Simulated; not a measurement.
# Si4I4In2, r2SCAN0: a self-consistent calculation at fixed positions

Program: an electronic-structure code (development build), plane waves with its own PAW datasets. The cell is a known structure type with other elements put in, at an estimated volume. It was generated, and needn't be a real material.

## Input

Lengths are in Å, energies in eV and positions fractional. Keys for the starting density, mixing and convergence are left out.

```yaml
crystal:
  lattice:
    - [7.936467, 0.0, 0.0]
    - [0.0, 7.936467, 0.0]
    - [0.0, 0.0, 4.579032]
  atoms:
    - { symbol: Si, position: [0.38086, 0.88086, 0.0] }
    - { symbol: Si, position: [0.11914, 0.38086, 0.0] }
    - { symbol: Si, position: [0.61914, 0.11914, 0.0] }
    - { symbol: Si, position: [0.88086, 0.61914, 0.0] }
    - { symbol: I, position: [0.17894, 0.67894, 0.5] }
    - { symbol: I, position: [0.32106, 0.17894, 0.5] }
    - { symbol: I, position: [0.82106, 0.32106, 0.5] }
    - { symbol: I, position: [0.67894, 0.82106, 0.5] }
    - { symbol: In, position: [0.0, 0.0, 0.0] }
    - { symbol: In, position: [0.5, 0.5, 0.0] }
kpoints:
  mp_grid: { grid: [1, 1, 2], shift: [0, 0, 0] }
magnetization:
  spin_polarized: false
scf:
  occupations: { method: fermi_dirac }
hamiltonian:
  pseudopotentials: { kind: paw }
  xc: r2scan0
basis:
  ecutwfc: 500
```

## Result

The hybrid ran on the mesh above. Its free energy and density were then corrected to a 3×3×4 mesh, by adding the change that an r2SCAN run showed between the two meshes.

- Free energy: -43885.6600 eV per cell, -4388.5660 eV per atom (its zero depends on the PAW datasets)
- Valence electrons: 110
- k-points at the start of the run: 2
- Spin: not polarised

Electrons near each atom are the smooth valence density's integral over a sphere (radii in Å: Si 1.40, I 1.40, In 1.40). The spheres may overlap, only waves up to 11 Å⁻¹ are summed, and the values aren't ionic charges.

| Atom | Electrons |
|---|---|
| Si 1 | 2.74 |
| Si 2 | 2.74 |
| Si 3 | 2.74 |
| Si 4 | 2.74 |
| I 5 | 15.04 |
| I 6 | 15.04 |
| I 7 | 15.04 |
| I 8 | 15.04 |
| In 9 | 11.24 |
| In 10 | 11.24 |

Long-wave Fourier components of the smooth valence density, as its integral over the cell times exp(-iG·r), in electrons:

| h k l | d, Å | Re | Im |
|---|---|---|---|
| 1 1 0 | 5.612 | 5.01 | 0.00 |
| 1 -1 0 | 5.612 | 5.01 | 0.00 |
| 0 0 1 | 4.579 | -24.2 | 0.00 |
| 0 2 0 | 3.968 | -12.2 | 0.00 |
| 2 0 0 | 3.968 | -12.2 | 0.00 |
| 1 2 0 | 3.549 | -28.4 | 0.00 |
| 1 -2 0 | 3.549 | 28.4 | 0.00 |
| 2 1 0 | 3.549 | 28.4 | 0.00 |
| 2 -1 0 | 3.549 | -28.4 | 0.00 |
| 1 1 1 | 3.548 | 22.6 | 0.00 |
| 1 1 -1 | 3.548 | 22.6 | 0.00 |
| 1 -1 1 | 3.548 | 22.6 | 0.00 |
| 1 -1 -1 | 3.548 | 22.6 | 0.00 |
| 0 2 1 | 2.999 | 40.7 | 0.00 |

This state isn't known to be the ground state.
